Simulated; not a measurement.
# Sn4Hf4, PBE: a self-consistent calculation at fixed positions

Program: an electronic-structure code (development build), plane waves with its own PAW datasets. The cell is strained, with displaced atoms. It was generated, and needn't be a real material.

## Input

Lengths are in Å, energies in eV and positions fractional. Keys for the starting density, mixing and convergence are left out.

```yaml
crystal:
  lattice:
    - [5.486185, 0.020783, 0.056494]
    - [0.020783, 5.368873, 0.009064]
    - [0.056494, 0.009064, 5.501842]
  atoms:
    - { symbol: Sn, position: [0.850625, 0.878442, 0.881843] }
    - { symbol: Sn, position: [0.617598, 0.13984, 0.339793] }
    - { symbol: Sn, position: [0.363598, 0.672124, 0.133586] }
    - { symbol: Sn, position: [0.187112, 0.369849, 0.614498] }
    - { symbol: Hf, position: [0.182918, 0.157802, 0.12867] }
    - { symbol: Hf, position: [0.365243, 0.820816, 0.65765] }
    - { symbol: Hf, position: [0.650606, 0.357057, 0.854488] }
    - { symbol: Hf, position: [0.824476, 0.646338, 0.355042] }
kpoints:
  mp_grid: { grid: [4, 4, 3], shift: [0.5, 0.5, 0.5] }
magnetization:
  spin_polarized: false
scf:
  occupations: { method: fermi_dirac, width: 0.0129 }
  lower_state_search: "off"
hamiltonian:
  pseudopotentials: { kind: paw }
  xc: pbe
basis:
  ecutwfc: 420
```

## Result

- Free energy: -86981.6241 eV per cell, -10872.7030 eV per atom (its zero depends on the PAW datasets)
- Energy extrapolated to zero smearing: -86981.6218 eV per cell
- Valence electrons: 160
- k-points at the start of the run: 24
- Spin: not polarised

Electrons near each atom are the smooth valence density's integral over a sphere (radii in Å: Sn 1.40, Hf 1.40). The spheres may overlap, only waves up to 11 Å⁻¹ are summed, and the values aren't ionic charges.

| Atom | Electrons |
|---|---|
| Sn 1 | 12.57 |
| Sn 2 | 12.64 |
| Sn 3 | 12.69 |
| Sn 4 | 12.60 |
| Hf 5 | 24.17 |
| Hf 6 | 24.21 |
| Hf 7 | 24.14 |
| Hf 8 | 24.07 |

Long-wave Fourier components of the smooth valence density, as its integral over the cell times exp(-iG·r), in electrons:

| h k l | d, Å | Re | Im |
|---|---|---|---|
| 0 0 1 | 5.501 | 4.57 | -0.33 |
| 1 0 0 | 5.485 | -13.7 | -1.37 |
| 0 1 0 | 5.369 | -3.28 | 2.63 |
| 1 0 1 | 3.925 | 2.55 | -17.5 |
| 1 1 0 | 3.852 | -3.09 | -19.1 |
| 0 1 1 | 3.848 | 4.45 | -23.1 |
| 1 0 -1 | 3.845 | -0.01 | 14.9 |
| 0 1 -1 | 3.836 | 8.61 | -18.0 |
| 1 -1 0 | 3.822 | 4.30 | -16.4 |
| 1 1 1 | 3.180 | 20.9 | 26.9 |
| 1 -1 1 | 3.157 | 13.4 | -24.1 |
| 1 1 -1 | 3.131 | 22.6 | -30.0 |
| 1 -1 -1 | 3.121 | 26.3 | 15.5 |
| 0 0 2 | 2.751 | -17.8 | -0.35 |

This state isn't known to be the ground state.
